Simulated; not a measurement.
# Ga2H2Sn2Ba2, a composed functional: a self-consistent calculation at fixed positions

Program: an electronic-structure code (development build), plane waves with its own PAW datasets. The cell is strained, with displaced atoms. It was generated, and needn't be a real material.

## Input

Lengths are in Å, energies in eV and positions fractional. Keys for the starting density, mixing and convergence are left out.

```yaml
crystal:
  lattice:
    - [4.636576, -0.007716, -5.463203]
    - [-2.293704, 3.904946, 0.026459]
    - [4.59515, 0.040574, 5.428146]
  atoms:
    - { symbol: Ga, position: [0.022692, 0.298108, 0.630739] }
    - { symbol: Ga, position: [0.533051, 0.357294, 0.12386] }
    - { symbol: H, position: [0.385149, 0.349698, 0.291569] }
    - { symbol: H, position: [0.894584, 0.344945, 0.805603] }
    - { symbol: Sn, position: [0.431988, 0.660725, 0.883066] }
    - { symbol: Sn, position: [0.929509, 0.646982, 0.40413] }
    - { symbol: Ba, position: [0.988603, 0.972361, 0.005446] }
    - { symbol: Ba, position: [0.50002, 0.978043, 0.498921] }
kpoints:
  mp_grid: { grid: [3, 5, 3], shift: [0.0, 0.5, 0.5] }
magnetization:
  spin_polarized: false
scf:
  occupations: { method: fermi_dirac, width: 0.0448 }
  lower_state_search: "off"
hamiltonian:
  pseudopotentials: { kind: paw }
  xc: { exchange: { pbe: 0.65, b88: 0.35 }, correlation: lda }
basis:
  ecutwfc: 420
```

## Result

- Free energy: -31899.1459 eV per cell, -3987.3932 eV per atom (its zero depends on the PAW datasets)
- Energy extrapolated to zero smearing: -31899.1459 eV per cell
- Valence electrons: 76
- k-points at the start of the run: 23
- Spin: not polarised

Electrons near each atom are the smooth valence density's integral over a sphere (radii in Å: Ga 1.40, H 0.66, Sn 1.40, Ba 1.40). The spheres may overlap, only waves up to 11 Å⁻¹ are summed, and the values aren't ionic charges.

| Atom | Electrons |
|---|---|
| Ga 1 | 12.18 |
| Ga 2 | 12.11 |
| H 3 | 0.70 |
| H 4 | 0.72 |
| Sn 5 | 12.38 |
| Sn 6 | 12.40 |
| Ba 7 | 7.37 |
| Ba 8 | 7.39 |

Long-wave Fourier components of the smooth valence density, as its integral over the cell times exp(-iG·r), in electrons:

| h k l | d, Å | Re | Im |
|---|---|---|---|
| 1 0 0 | 6.441 | 0.05 | 1.43 |
| 0 0 1 | 6.429 | -0.57 | 1.29 |
| 1 0 -1 | 5.445 | -26.0 | -8.28 |
| 1 -1 0 | 4.198 | 2.40 | 1.40 |
| 0 1 -1 | 4.164 | -1.98 | -1.18 |
| 1 0 1 | 3.988 | -11.2 | 0.94 |
| 1 -1 1 | 3.963 | -10.0 | -3.20 |
| 0 1 0 | 3.913 | -12.0 | -1.24 |
| 2 0 -1 | 3.307 | 0.96 | -2.19 |
| 1 0 -2 | 3.302 | 0.55 | 2.33 |
| 2 -1 0 | 3.221 | 8.21 | 0.45 |
| 2 0 0 | 3.221 | 37.0 | 8.86 |
| 0 0 2 | 3.215 | 9.82 | -1.37 |
| 1 -1 -1 | 3.191 | 37.2 | 3.99 |

This state isn't known to be the ground state.
